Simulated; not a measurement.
# EuO3Al, LDA +U with spin-orbit coupling: a self-consistent calculation at fixed positions

Program: an electronic-structure code (development build), plane waves with its own PAW datasets. The cell is a known structure type with other elements put in, at an estimated volume. It was generated, and needn't be a real material.

## Input

Lengths are in Å, energies in eV and positions fractional. Keys for the starting density, mixing and convergence are left out.

```yaml
crystal:
  lattice:
    - [3.893315, 0.0, 0.0]
    - [0.0, 3.893315, 0.0]
    - [0.0, 0.0, 3.893315]
  atoms:
    - { symbol: Eu, position: [0.5, 0.5, 0.5], spin: 7, spin_axis: [1.0, 0.0, 0.0] }
    - { symbol: O, position: [0.5, 0.0, 0.0] }
    - { symbol: O, position: [0.0, 0.5, 0.0] }
    - { symbol: O, position: [0.0, 0.0, 0.5] }
    - { symbol: Al, position: [0.0, 0.0, 0.0] }
kpoints:
  mp_grid: { grid: [5, 5, 5], shift: [0.0, 0.0, 0.0] }
magnetization:
  noncollinear: true
  spin_orbit: true
scf:
  occupations: { method: fermi_dirac }
hamiltonian:
  pseudopotentials: { kind: paw_fr }
  xc: lda
  hubbard:
    projectors: all-electron-ortho-atomic
    sites: [{ species: Eu, l: f, u_eff: 4.29 }]
basis:
  ecutwfc: 420
```

## Result

- Free energy: -10760.0008 eV per cell, -2152.0002 eV per atom (its zero depends on the PAW datasets)
- Energy extrapolated to zero smearing: -10759.9618 eV per cell
- Valence electrons: 38
- k-points at the start of the run: 18
- Spin: spinor wavefunctions
- Total spin moment of the cell: about (6.0, 0.0, 0.0) μB

Electrons near each atom are the smooth valence density's integral over a sphere (radii in Å: Eu 1.40, O 0.95, Al 1.40). The spheres may overlap, only waves up to 11 Å⁻¹ are summed, and the values aren't ionic charges. The spin moments are the program's own, under a smooth weight round each atom that overlaps its neighbours', so an atom can show some of a neighbour's spin and they needn't add up to the total.

| Atom | Electrons | Spin moment (x, y, z), μB |
|---|---|---|
| Eu 1 | 14.50 | 5.93, 0.00, 0.00 |
| O 2 | 5.68 | -0.05, 0.00, 0.00 |
| O 3 | 5.68 | -0.07, 0.00, 0.00 |
| O 4 | 5.68 | -0.07, 0.00, 0.00 |
| Al 5 | 3.47 | -0.01, 0.00, 0.00 |

Eigenvalues of the Hubbard occupation matrices (spin and orbital together):

- Eu 1 4f: 0.00 0.00 0.00 0.00 0.01 0.01 0.01 0.30 1.00 1.00 1.00 1.00 1.00 1.00

Long-wave Fourier components of the smooth valence density, as the integral over the cell of the density times exp(-iG·r), in electrons:

| h k l | d, Å | Re | Im |
|---|---|---|---|
| 0 0 1 | 3.893 | -5.44 | 0.00 |
| 0 1 0 | 3.893 | -5.44 | 0.00 |
| 1 0 0 | 3.893 | -5.45 | 0.00 |
| 0 1 1 | 2.753 | 4.87 | 0.00 |
| 0 1 -1 | 2.753 | 4.87 | 0.00 |
| 1 0 1 | 2.753 | 4.86 | 0.00 |
| 1 0 -1 | 2.753 | 4.86 | 0.00 |
| 1 1 0 | 2.753 | 4.86 | 0.00 |
| 1 -1 0 | 2.753 | 4.86 | 0.00 |
| 1 1 1 | 2.248 | -17.5 | 0.00 |
| 1 1 -1 | 2.248 | -17.5 | 0.00 |
| 1 -1 1 | 2.248 | -17.5 | 0.00 |
| 1 -1 -1 | 2.248 | -17.5 | 0.00 |
| 0 0 2 | 1.947 | 14.2 | 0.00 |

This state isn't known to be the ground state.
